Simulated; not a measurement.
# F6KRb2Bi, a composed functional: a self-consistent calculation at fixed positions

Program: an electronic-structure code (development build), plane waves with its own PAW datasets. The cell matches entry 1525837 of the Crystallography Open Database, at 1.018 times its volume per atom.

## Input

Lengths are in Å, energies in eV and positions fractional. Keys for the starting density, mixing and convergence are left out.

```yaml
crystal:
  lattice:
    - [0.0, 4.712777, 4.712777]
    - [4.712777, 0.0, 4.712777]
    - [4.712777, 4.712777, 0.0]
  atoms:
    - { symbol: F, position: [0.765, 0.235, 0.235] }
    - { symbol: F, position: [0.235, 0.765, 0.235] }
    - { symbol: F, position: [0.235, 0.765, 0.765] }
    - { symbol: F, position: [0.765, 0.235, 0.765] }
    - { symbol: F, position: [0.235, 0.235, 0.765] }
    - { symbol: F, position: [0.765, 0.765, 0.235] }
    - { symbol: K, position: [0.5, 0.5, 0.5] }
    - { symbol: Rb, position: [0.25, 0.25, 0.25] }
    - { symbol: Rb, position: [0.75, 0.75, 0.75] }
    - { symbol: Bi, position: [0.0, 0.0, 0.0] }
kpoints:
  mp_grid: { grid: [4, 4, 4], shift: [0.0, 0.0, 0.0] }
magnetization:
  spin_polarized: false
scf:
  occupations: { method: cold, width: 0.0218 }
  lower_state_search: "off"
hamiltonian:
  pseudopotentials: { kind: paw }
  xc: { exchange: r2scan, correlation: pbe }
basis:
  ecutwfc: 500
```

## Result

- Free energy: -25376.1815 eV per cell, -2537.6181 eV per atom (its zero depends on the PAW datasets)
- Energy extrapolated to zero smearing: -25376.1815 eV per cell
- Valence electrons: 84
- k-points at the start of the run: 8
- Spin: not polarised

Electrons near each atom are the smooth valence density's integral over a sphere (radii in Å: F 0.96, K 1.40, Rb 1.40, Bi 1.40). The spheres may overlap, only waves up to 11 Å⁻¹ are summed, and the values aren't ionic charges.

| Atom | Electrons |
|---|---|
| F 1 | 6.75 |
| F 2 | 6.75 |
| F 3 | 6.75 |
| F 4 | 6.75 |
| F 5 | 6.75 |
| F 6 | 6.75 |
| K 7 | 7.94 |
| Rb 8 | 7.44 |
| Rb 9 | 7.44 |
| Bi 10 | 12.70 |

Long-wave Fourier components of the smooth valence density, as its integral over the cell times exp(-iG·r), in electrons:

| h k l | d, Å | Re | Im |
|---|---|---|---|
| 0 1 0 | 5.442 | 8.18 | 0.00 |
| 1 0 0 | 5.442 | 8.18 | 0.00 |
| 1 1 1 | 5.442 | 8.18 | 0.00 |
| 0 0 1 | 5.442 | 8.18 | 0.00 |
| 0 1 1 | 4.713 | 18.6 | 0.00 |
| 1 0 1 | 4.713 | 18.6 | 0.00 |
| 1 1 0 | 4.713 | 18.6 | 0.00 |
| 1 -1 0 | 3.332 | 12.3 | 0.00 |
| 1 2 1 | 3.332 | 12.3 | 0.00 |
| 2 1 1 | 3.332 | 12.3 | 0.00 |
| 0 1 -1 | 3.332 | 12.3 | 0.00 |
| 1 0 -1 | 3.332 | 12.3 | 0.00 |
| 1 1 2 | 3.332 | 12.3 | 0.00 |
| 0 2 1 | 2.842 | 1.62 | 0.00 |

This state isn't known to be the ground state.
